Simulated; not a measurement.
# La2Al2B2, a composed functional: a self-consistent calculation at fixed positions

Program: an electronic-structure code (development build), plane waves with its own PAW datasets. The cell is a known structure type with other elements put in, then strained and with its atoms displaced. It was generated, and needn't be a real material.

## Input

Lengths are in Å, energies in eV and positions fractional. Keys for the starting density, mixing and convergence are left out.

```yaml
crystal:
  lattice:
    - [3.597548, -0.006928, 0.008465]
    - [1.813819, -7.816649, -0.028888]
    - [-0.008202, -0.014776, -3.501763]
  atoms:
    - { symbol: La, position: [0.910043, 0.168509, 0.743587] }
    - { symbol: La, position: [0.098413, 0.816349, 0.250241] }
    - { symbol: Al, position: [0.309317, 0.380362, 0.24621] }
    - { symbol: Al, position: [0.714645, 0.593502, 0.754788] }
    - { symbol: B, position: [0.513181, 0.053545, 0.232769] }
    - { symbol: B, position: [0.517889, 0.929355, 0.738821] }
kpoints:
  mp_grid: { grid: [5, 3, 5], shift: [0.0, 0.0, 0.5] }
magnetization:
  spin_polarized: false
scf:
  occupations: { method: fermi_dirac }
  lower_state_search: "off"
hamiltonian:
  pseudopotentials: { kind: paw }
  xc:
    exchange: { pbe: { weight: 1.0, kappa: 0.501, mu: 0.2299 } }
    correlation: lda
basis:
  ecutwfc: 420
```

## Result

- Free energy: -14040.4033 eV per cell, -2340.0672 eV per atom (its zero depends on the PAW datasets)
- Energy extrapolated to zero smearing: -14040.3503 eV per cell
- Valence electrons: 34
- k-points at the start of the run: 38
- Spin: not polarised

Electrons near each atom are the smooth valence density's integral over a sphere (radii in Å: La 1.40, Al 1.40, B 1.15). The spheres may overlap, only waves up to 11 Å⁻¹ are summed, and the values aren't ionic charges.

| Atom | Electrons |
|---|---|
| La 1 | 8.66 |
| La 2 | 8.65 |
| Al 3 | 2.10 |
| Al 4 | 2.06 |
| B 5 | 2.97 |
| B 6 | 2.95 |

Long-wave Fourier components of the smooth valence density, as its integral over the cell times exp(-iG·r), in electrons:

| h k l | d, Å | Re | Im |
|---|---|---|---|
| 0 1 0 | 7.813 | 9.67 | 0.36 |
| 0 2 0 | 3.906 | -3.64 | -0.27 |
| 1 1 0 | 3.509 | 5.13 | 0.35 |
| 1 0 0 | 3.503 | 4.56 | 0.18 |
| 0 0 1 | 3.502 | -0.10 | 0.01 |
| 0 1 1 | 3.205 | 5.92 | 0.29 |
| 0 1 -1 | 3.185 | -5.99 | -0.21 |
| 1 2 0 | 2.966 | -1.51 | 0.04 |
| 1 -1 0 | 2.955 | -2.80 | 0.35 |
| 0 2 1 | 2.619 | 3.83 | 0.32 |
| 0 3 0 | 2.604 | -5.06 | -0.70 |
| 0 2 -1 | 2.596 | -3.49 | -0.41 |
| 1 0 -1 | 2.485 | 3.19 | -0.16 |
| 1 1 -1 | 2.482 | -3.92 | 0.12 |

This state isn't known to be the ground state.
